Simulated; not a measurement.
# GaFe3N, HSE06: a self-consistent calculation at fixed positions

Program: an electronic-structure code (development build), plane waves with its own PAW datasets. The cell is a known structure type with other elements put in, then strained and with its atoms displaced. It was generated, and needn't be a real material.

## Input

Lengths are in Å, energies in eV and positions fractional. Keys for the starting density, mixing and convergence are left out.

```yaml
crystal:
  lattice:
    - [3.772606, 0.029782, 0.030651]
    - [0.029782, 3.87924, -0.026706]
    - [0.030651, -0.026706, 3.817831]
  atoms:
    - { symbol: Ga, position: [0.99803, 0.956938, 0.030705] }
    - { symbol: Fe, position: [0.965198, 0.474809, 0.44934], spin: 4.0 }
    - { symbol: Fe, position: [0.480206, 0.941588, 0.469281], spin: 4.0 }
    - { symbol: Fe, position: [0.544438, 0.488109, 0.017487], spin: 4.0 }
    - { symbol: "N", position: [0.479055, 0.46084, 0.497466] }
kpoints:
  mp_grid: { grid: [5, 5, 5], shift: [0, 0, 0] }
magnetization:
  spin_polarized: true
scf:
  occupations: { method: fermi_dirac }
hamiltonian:
  pseudopotentials: { kind: paw }
  xc: hse06
basis:
  ecutwfc: 420
```

## Result

- Free energy: -17603.7104 eV per cell, -3520.7421 eV per atom (its zero depends on the PAW datasets)
- Energy extrapolated to zero smearing: -17603.6883 eV per cell
- Valence electrons: 66
- k-points at the start of the run: 63
- Spin: collinear
- Total spin moment of the cell: about 8.1 μB

Electrons near each atom are the smooth valence density's integral over a sphere (radii in Å: Ga 1.40, Fe 1.40, N 1.02). The spheres may overlap, only waves up to 11 Å⁻¹ are summed, and the values aren't ionic charges. The spin moments are the program's own, from other spheres that don't overlap.

| Atom | Electrons | Spin moment, μB |
|---|---|---|
| Ga 1 | 12.39 | -0.11 |
| Fe 2 | 16.44 | 2.58 |
| Fe 3 | 16.22 | 2.61 |
| Fe 4 | 16.35 | 2.59 |
| N 5 | 5.31 | 0.01 |

Long-wave Fourier components of the smooth valence density, as its integral over the cell times exp(-iG·r), in electrons:

| h k l | d, Å | Re | Im |
|---|---|---|---|
| 0 1 0 | 3.879 | -7.45 | 3.47 |
| 0 0 1 | 3.817 | -5.86 | -9.97 |
| 1 0 0 | 3.772 | -6.12 | 4.37 |
| 0 1 -1 | 2.740 | 0.11 | -1.03 |
| 1 1 0 | 2.726 | 2.17 | -7.76 |
| 1 0 1 | 2.705 | 2.57 | 0.87 |
| 0 1 1 | 2.702 | 1.26 | 1.06 |
| 1 -1 0 | 2.683 | 0.29 | -4.32 |
| 1 0 -1 | 2.661 | 0.81 | 4.22 |
| 1 1 1 | 2.220 | 28.1 | 8.62 |
| 1 -1 1 | 2.217 | 30.2 | -4.18 |
| 1 1 -1 | 2.216 | 31.6 | 4.87 |
| 1 -1 -1 | 2.173 | 30.8 | -8.55 |
| 0 2 0 | 1.939 | 29.4 | 13.7 |

This state isn't known to be the ground state. A hybrid can settle in a wrong state on a partly filled d or f shell, so these values are doubtful.
